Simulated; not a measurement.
# Bi2Cs2Te2S3, a composed functional: a self-consistent calculation at fixed positions

Program: an electronic-structure code (development build), plane waves with its own PAW datasets. The cell is a known structure type with other elements put in, at an estimated volume. It was generated, and needn't be a real material.

## Input

Lengths are in Å, energies in eV and positions fractional. Keys for the starting density, mixing and convergence are left out.

```yaml
crystal:
  lattice:
    - [2.166907, 3.753191, 0.0]
    - [-2.166907, 3.753191, 0.0]
    - [0.0, 0.0, 17.245259]
  atoms:
    - { symbol: Bi, position: [0.0, 0.0, 0.19477] }
    - { symbol: Bi, position: [0.0, 0.0, 0.80523] }
    - { symbol: Cs, position: [0.33333, 0.33334, 0.60123] }
    - { symbol: Cs, position: [0.66667, 0.66666, 0.39877] }
    - { symbol: Te, position: [0.33333, 0.33334, 0.9106] }
    - { symbol: Te, position: [0.66667, 0.66666, 0.0894] }
    - { symbol: S, position: [0.33333, 0.33334, 0.29817] }
    - { symbol: S, position: [0.66667, 0.66666, 0.70183] }
    - { symbol: S, position: [0.0, 0.0, 0.5] }
kpoints:
  mp_grid: { grid: [3, 3, 1], shift: [0, 0, 0] }
magnetization:
  spin_polarized: false
scf:
  occupations: { method: fermi_dirac }
hamiltonian:
  pseudopotentials: { kind: paw }
  xc: { exchange: pbesol, correlation: pbesol, exx: { coeff: 0.418 } }
total_charge: 1
basis:
  ecutwfc: 420
```

## Result

The hybrid ran on the mesh above. Its free energy and density were then corrected to a 5×5×1 mesh, by adding the change that a PBEsol run showed between the two meshes.

- Free energy: -52472.0638 eV per cell, -5830.2293 eV per atom (its zero depends on the PAW datasets)
- Valence electrons: 97
- k-points at the start of the run: 3
- Spin: not polarised

Electrons near each atom are the smooth valence density's integral over a sphere (radii in Å: Bi 1.40, Cs 1.40, Te 1.40, S 1.32). The spheres may overlap, only waves up to 11 Å⁻¹ are summed, and the values aren't ionic charges.

| Atom | Electrons |
|---|---|
| Bi 1 | 12.49 |
| Bi 2 | 12.49 |
| Cs 3 | 6.71 |
| Cs 4 | 6.71 |
| Te 5 | 13.93 |
| Te 6 | 13.93 |
| S 7 | 5.13 |
| S 8 | 5.13 |
| S 9 | 5.14 |

Long-wave Fourier components of the smooth valence density, as its integral over the cell times exp(-iG·r), in electrons:

| h k l | d, Å | Re | Im |
|---|---|---|---|
| 0 0 1 | 17.245 | 13.2 | 0.00 |
| 0 0 2 | 8.623 | -6.97 | 0.00 |
| 0 0 3 | 5.748 | -16.9 | 0.00 |
| 0 0 4 | 4.311 | -12.7 | 0.00 |
| 0 1 0 | 3.753 | 3.68 | 0.00 |
| 1 0 0 | 3.753 | 3.68 | 0.00 |
| 1 1 0 | 3.753 | 3.68 | 0.00 |
| 0 1 1 | 3.667 | 6.68 | 0.00 |
| 0 1 -1 | 3.667 | -10.5 | 0.00 |
| 1 0 1 | 3.667 | 6.68 | 0.00 |
| 1 0 -1 | 3.667 | -10.5 | 0.00 |
| 1 1 1 | 3.667 | -10.5 | 0.00 |
| 1 1 -1 | 3.667 | 6.68 | 0.00 |
| 0 0 5 | 3.449 | -4.32 | 0.00 |

This state isn't known to be the ground state.
